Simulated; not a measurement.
# HCoGaCa, a composed functional: a self-consistent calculation at fixed positions

Program: an electronic-structure code (development build), plane waves with its own PAW datasets. The cell is a known structure type with other elements put in, at an estimated volume. It was generated, and needn't be a real material.

## Input

Lengths are in Å, energies in eV and positions fractional. Keys for the starting density, mixing and convergence are left out.

```yaml
crystal:
  lattice:
    - [2.04519398, 3.54237475, 0.0]
    - [-2.04519398, 3.54237475, 0.0]
    - [0.0, 0.0, 4.63391332]
  atoms:
    - { symbol: H, position: [0.6667, 0.6666, 0.964] }
    - { symbol: Co, position: [0.3333, 0.3334, 0.4465], spin: 3.0 }
    - { symbol: Ga, position: [0.6667, 0.6666, 0.6164] }
    - { symbol: Ca, position: [0.0, 0.0, 0.0] }
kpoints:
  mp_grid: { grid: [5, 5, 4], shift: [0, 0, 0] }
magnetization:
  spin_polarized: true
scf:
  occupations: { method: fermi_dirac, width: 0.0498 }
hamiltonian:
  pseudopotentials: { kind: paw }
  xc:
    exchange: pbe
    correlation: pbe
    exx: { coeff: 0.484, omega: 0.293 }
basis:
  ecutwfc: 420
```

## Result

- Free energy: -10741.6161 eV per cell, -2685.4040 eV per atom (its zero depends on the PAW datasets)
- Energy extrapolated to zero smearing: -10741.6126 eV per cell
- Valence electrons: 41
- k-points at the start of the run: 33
- Spin: collinear
- Total spin moment of the cell: about 2.2 μB

Electrons near each atom are the smooth valence density's integral over a sphere (radii in Å: H 0.66, Co 1.39, Ga 1.40, Ca 1.40). The spheres may overlap, only waves up to 11 Å⁻¹ are summed, and the values aren't ionic charges. The spin moments are the program's own, from other spheres that don't overlap.

| Atom | Electrons | Spin moment, μB |
|---|---|---|
| H 1 | 0.70 | 0.01 |
| Co 2 | 16.34 | 1.97 |
| Ga 3 | 12.30 | 0.00 |
| Ca 4 | 8.44 | 0.01 |

Long-wave Fourier components of the smooth valence density, as its integral over the cell times exp(-iG·r), in electrons:

| h k l | d, Å | Re | Im |
|---|---|---|---|
| 0 0 1 | 4.634 | -14.0 | 2.67 |
| 0 1 0 | 3.542 | -5.78 | -2.52 |
| 1 1 0 | 3.542 | -5.78 | 2.50 |
| 1 0 0 | 3.542 | -5.78 | -2.50 |
| 0 1 1 | 2.814 | 5.30 | 3.91 |
| 0 1 -1 | 2.814 | 22.6 | 5.91 |
| 1 0 1 | 2.814 | 5.30 | 3.90 |
| 1 0 -1 | 2.814 | 22.6 | 5.91 |
| 1 1 1 | 2.814 | 22.6 | -5.91 |
| 1 1 -1 | 2.814 | 5.30 | -3.90 |
| 0 0 2 | 2.317 | 14.3 | -0.63 |
| 1 2 0 | 2.045 | 21.1 | 0.00 |
| 1 -1 0 | 2.045 | 21.1 | 0.00 |
| 2 1 0 | 2.045 | 21.0 | 0.00 |

This state isn't known to be the ground state.
